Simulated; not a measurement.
# CsVO3, HSE06: a self-consistent calculation at fixed positions

Program: an electronic-structure code (development build), plane waves with its own PAW datasets. The cell is a known structure type with other elements put in, at an estimated volume. It was generated, and needn't be a real material.

## Input

Lengths are in Å, energies in eV and positions fractional. Keys for the starting density, mixing and convergence are left out.

```yaml
crystal:
  lattice:
    - [4.10297905, 0.0, 0.0]
    - [0.0, 4.10297905, 0.0]
    - [0.0, 0.0, 4.13644685]
  atoms:
    - { symbol: Cs, position: [0.0, 0.0, 0.0] }
    - { symbol: V, position: [0.5, 0.5, 0.522], spin: 2.0 }
    - { symbol: O, position: [0.5, 0.5, 0.979] }
    - { symbol: O, position: [0.5, 0.0, 0.488] }
    - { symbol: O, position: [0.0, 0.5, 0.488] }
kpoints:
  mp_grid: { grid: [5, 5, 4], shift: [0, 0, 0] }
magnetization:
  spin_polarized: true
scf:
  occupations: { method: fermi_dirac }
hamiltonian:
  pseudopotentials: { kind: paw }
  xc: hse06
basis:
  ecutwfc: 420
```

## Result

- Free energy: -10288.4678 eV per cell, -2057.6936 eV per atom (its zero depends on the PAW datasets)
- Energy extrapolated to zero smearing: -10288.4613 eV per cell
- Valence electrons: 40
- k-points at the start of the run: 18
- Spin: collinear
- Total spin moment of the cell: about 0.0 μB

Electrons near each atom are the smooth valence density's integral over a sphere (radii in Å: Cs 1.40, V 1.40, O 0.95). The spheres may overlap, only waves up to 11 Å⁻¹ are summed, and the values aren't ionic charges. The spin moments are the program's own, from other spheres that don't overlap.

| Atom | Electrons | Spin moment, μB |
|---|---|---|
| Cs 1 | 6.81 | -0.02 |
| V 2 | 12.32 | 0.44 |
| O 3 | 5.59 | -0.16 |
| O 4 | 5.58 | -0.19 |
| O 5 | 5.58 | -0.19 |

Long-wave Fourier components of the smooth valence density, as its integral over the cell times exp(-iG·r), in electrons:

| h k l | d, Å | Re | Im |
|---|---|---|---|
| 0 0 1 | 4.136 | -9.83 | 1.30 |
| 0 1 0 | 4.103 | -9.85 | 0.00 |
| 1 0 0 | 4.103 | -9.85 | 0.00 |
| 0 1 1 | 2.913 | 6.24 | -1.72 |
| 0 1 -1 | 2.913 | 6.24 | 1.72 |
| 1 0 1 | 2.913 | 6.24 | -1.72 |
| 1 0 -1 | 2.913 | 6.24 | 1.72 |
| 1 1 0 | 2.901 | 6.19 | 0.00 |
| 1 -1 0 | 2.901 | 6.19 | 0.00 |
| 1 1 1 | 2.375 | 5.95 | 2.01 |
| 1 1 -1 | 2.375 | 5.95 | -2.01 |
| 1 -1 1 | 2.375 | 5.95 | 2.01 |
| 1 -1 -1 | 2.375 | 5.95 | -2.01 |
| 0 0 2 | 2.068 | 15.5 | 0.20 |

This state isn't known to be the ground state. A hybrid can settle in a wrong state on a partly filled d or f shell, so these values are doubtful.
